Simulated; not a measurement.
# F12Sb2Zn, r2SCAN: a self-consistent calculation at fixed positions

Program: an electronic-structure code (development build), plane waves with its own PAW datasets. The cell is a known structure type with other elements put in, at an estimated volume. It was generated, and needn't be a real material.

## Input

Lengths are in Å, energies in eV and positions fractional. Keys for the starting density, mixing and convergence are left out.

```yaml
crystal:
  lattice:
    - [5.183441, 0.0, 0.0]
    - [2.563974, 4.933748, 0.0]
    - [0.12892, 2.701, 8.479189]
  atoms:
    - { symbol: F, position: [0.958, 0.2364, 0.5706] }
    - { symbol: F, position: [0.042, 0.7636, 0.4294] }
    - { symbol: F, position: [0.975, 0.2397, 0.8626] }
    - { symbol: F, position: [0.025, 0.7603, 0.1374] }
    - { symbol: Sb, position: [0.23136, 0.99248, 0.76257] }
    - { symbol: Sb, position: [0.76864, 0.00752, 0.23743] }
    - { symbol: F, position: [0.519, 0.7717, 0.9325] }
    - { symbol: F, position: [0.481, 0.2283, 0.0675] }
    - { symbol: Zn, position: [0.5, 0.5, 0.5] }
    - { symbol: F, position: [0.4715, 0.7789, 0.631] }
    - { symbol: F, position: [0.5285, 0.2211, 0.369] }
    - { symbol: F, position: [0.05, 0.7649, 0.7903] }
    - { symbol: F, position: [0.95, 0.2351, 0.2097] }
    - { symbol: F, position: [0.4104, 0.232, 0.6904] }
    - { symbol: F, position: [0.5896, 0.768, 0.3096] }
kpoints:
  mp_grid: { grid: [4, 4, 2], shift: [0.0, 0.5, 0.0] }
magnetization:
  spin_polarized: false
scf:
  occupations: { method: methfessel_paxton, width: 0.2946 }
  lower_state_search: "off"
hamiltonian:
  pseudopotentials: { kind: paw }
  xc: r2scan
basis:
  ecutwfc: 500
```

## Result

- Free energy: -26043.3486 eV per cell, -1736.2232 eV per atom (its zero depends on the PAW datasets)
- Energy extrapolated to zero smearing: -26043.3486 eV per cell
- Valence electrons: 126
- k-points at the start of the run: 16
- Spin: not polarised

Electrons near each atom are the smooth valence density's integral over a sphere (radii in Å: F 0.96, Sb 1.40, Zn 1.40). The spheres may overlap, only waves up to 11 Å⁻¹ are summed, and the values aren't ionic charges.

| Atom | Electrons |
|---|---|
| F 1 | 6.78 |
| F 2 | 6.78 |
| F 3 | 6.77 |
| F 4 | 6.77 |
| Sb 5 | 14.38 |
| Sb 6 | 14.38 |
| F 7 | 6.77 |
| F 8 | 6.77 |
| Zn 9 | 10.94 |
| F 10 | 6.78 |
| F 11 | 6.78 |
| F 12 | 6.76 |
| F 13 | 6.76 |
| F 14 | 6.78 |
| F 15 | 6.78 |

Long-wave Fourier components of the smooth valence density, as its integral over the cell times exp(-iG·r), in electrons:

| h k l | d, Å | Re | Im |
|---|---|---|---|
| 0 0 1 | 8.479 | -10.7 | 0.00 |
| 0 1 1 | 4.771 | 10.0 | 0.00 |
| 0 1 0 | 4.701 | 21.1 | 0.00 |
| 1 0 0 | 4.559 | -5.97 | 0.00 |
| 1 1 0 | 4.519 | 14.3 | 0.00 |
| 1 1 1 | 4.284 | 19.2 | 0.00 |
| 1 0 -1 | 4.257 | -18.4 | 0.00 |
| 0 0 2 | 4.240 | -18.3 | 0.00 |
| 1 0 1 | 3.811 | 38.0 | 0.00 |
| 0 1 2 | 3.768 | -38.0 | 0.00 |
| 1 1 -1 | 3.746 | -37.2 | 0.00 |
| 0 1 -1 | 3.667 | 10.7 | 0.00 |
| 1 1 2 | 3.374 | 10.6 | 0.00 |
| 1 0 -2 | 3.332 | -12.7 | 0.00 |

This state isn't known to be the ground state.
